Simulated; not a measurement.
# ZrAg2, BLYP: a self-consistent calculation at fixed positions

Program: an electronic-structure code (development build), plane waves with its own PAW datasets. The cell is a known structure type with other elements put in, at an estimated volume. It was generated, and needn't be a real material.

## Input

Lengths are in Å, energies in eV and positions fractional. Keys for the starting density, mixing and convergence are left out.

```yaml
crystal:
  lattice:
    - [2.212316, 3.831839, 0.0]
    - [-2.212316, 3.831839, 0.0]
    - [0.0, 0.0, 3.652427]
  atoms:
    - { symbol: Zr, position: [0.0, 0.0, 0.0] }
    - { symbol: Ag, position: [0.3333, 0.3334, 0.5] }
    - { symbol: Ag, position: [0.6666, 0.6667, 0.5] }
kpoints:
  mp_grid: { grid: [5, 5, 5], shift: [0.0, 0.0, 0.0] }
magnetization:
  spin_polarized: false
scf:
  occupations: { method: fermi_dirac }
  lower_state_search: "off"
hamiltonian:
  pseudopotentials: { kind: paw }
  xc: blyp
basis:
  ecutwfc: 420
```

## Result

- Free energy: -19407.4119 eV per cell, -6469.1373 eV per atom (its zero depends on the PAW datasets)
- Energy extrapolated to zero smearing: -19407.3466 eV per cell
- Valence electrons: 50
- k-points at the start of the run: 27
- Spin: not polarised

Electrons near each atom are the smooth valence density's integral over a sphere (radii in Å: Zr 1.40, Ag 1.40). The spheres may overlap, only waves up to 11 Å⁻¹ are summed, and the values aren't ionic charges.

| Atom | Electrons |
|---|---|
| Zr 1 | 9.78 |
| Ag 2 | 18.32 |
| Ag 3 | 18.32 |

Long-wave Fourier components of the smooth valence density, as its integral over the cell times exp(-iG·r), in electrons:

| h k l | d, Å | Re | Im |
|---|---|---|---|
| 0 1 0 | 3.832 | -7.18 | 0.00 |
| 1 0 0 | 3.832 | -7.18 | 0.00 |
| 1 1 0 | 3.832 | -7.17 | 0.00 |
| 0 0 1 | 3.652 | -21.5 | 0.00 |
| 0 1 1 | 2.644 | 16.3 | 0.00 |
| 0 1 -1 | 2.644 | 16.3 | 0.00 |
| 1 0 1 | 2.644 | 16.3 | 0.00 |
| 1 0 -1 | 2.644 | 16.3 | 0.00 |
| 1 1 1 | 2.644 | 16.3 | 0.00 |
| 1 1 -1 | 2.644 | 16.3 | 0.00 |
| 1 -1 0 | 2.212 | 22.8 | 0.01 |
| 1 2 0 | 2.212 | 22.8 | -0.01 |
| 2 1 0 | 2.212 | 22.8 | 0.01 |
| 0 2 0 | 1.916 | -4.89 | 0.00 |

This state isn't known to be the ground state.
